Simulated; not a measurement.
# Fe2Sb2, PBE +U: a self-consistent calculation at fixed positions

Program: an electronic-structure code (development build), plane waves with its own PAW datasets. The cell is a known structure type with other elements put in, at an estimated volume. It was generated, and needn't be a real material.

## Input

Lengths are in Å, energies in eV and positions fractional. Keys for the starting density, mixing and convergence are left out.

```yaml
crystal:
  lattice:
    - [5.53259676, 2.76629838, 2.76629838]
    - [2.76629838, 5.53259676, 2.76629838]
    - [2.76629838, 2.76629838, 5.53259676]
  symmetry: { detect: false, time_reversal: true }
  atoms:
    - { symbol: Fe, position: [0.0, 0.0, 0.0], spin: 5.0 }
    - { symbol: Fe, position: [0.5, 0.5, 0.5], spin: 5.0 }
    - { symbol: Sb, position: [0.25, 0.25, 0.25] }
    - { symbol: Sb, position: [0.75, 0.75, 0.75] }
kpoints:
  mp_grid: { grid: [5, 5, 5], shift: [0.5, 0.5, 0.5] }
magnetization:
  spin_polarized: true
scf:
  occupations: { method: fermi_dirac, width: 0.0131 }
hamiltonian:
  pseudopotentials: { kind: paw }
  xc: pbe
  hubbard:
    projectors: all-electron-ortho-atomic
    sites: [{ species: Fe, l: d, u_eff: 2.17 }]
basis:
  ecutwfc: 420
```

## Result

- Free energy: -21925.8961 eV per cell, -5481.4740 eV per atom (its zero depends on the PAW datasets)
- Energy extrapolated to zero smearing: -21925.8959 eV per cell
- Valence electrons: 62
- k-points at the start of the run: 63
- Spin: collinear
- Total spin moment of the cell: about 6.1 μB

Electrons near each atom are the smooth valence density's integral over a sphere (radii in Å: Fe 1.40, Sb 1.40). The spheres may overlap, only waves up to 11 Å⁻¹ are summed, and the values aren't ionic charges. The spin moments are the program's own, from other spheres that don't overlap.

| Atom | Electrons | Spin moment, μB |
|---|---|---|
| Fe 1 | 15.27 | 3.08 |
| Fe 2 | 15.27 | 3.08 |
| Sb 3 | 13.17 | -0.08 |
| Sb 4 | 13.17 | -0.08 |

Long-wave Fourier components of the smooth valence density, as its integral over the cell times exp(-iG·r), in electrons:

| h k l | d, Å | Re | Im |
|---|---|---|---|
| 1 0 0 | 3.336 | -0.05 | 0.00 |
| 0 1 0 | 3.336 | 0.05 | 0.00 |
| 2 2 2 | 3.194 | 4.89 | 0.00 |
| 1 1 0 | 3.194 | 4.87 | 0.00 |
| 0 1 1 | 3.194 | 4.85 | 0.00 |
| 1 0 1 | 3.194 | 4.85 | 0.00 |
| 1 2 1 | 2.766 | 38.1 | 0.00 |
| 1 1 2 | 2.766 | 38.0 | 0.00 |
| 2 1 1 | 2.766 | 38.1 | 0.00 |
| 2 3 2 | 2.130 | 0.15 | 0.00 |
| 3 2 2 | 2.130 | -0.15 | 0.00 |
| 2 3 3 | 1.956 | 27.8 | 0.00 |
| 3 2 3 | 1.956 | 27.8 | 0.00 |
| 3 3 2 | 1.956 | 27.9 | 0.00 |

This state isn't known to be the ground state.
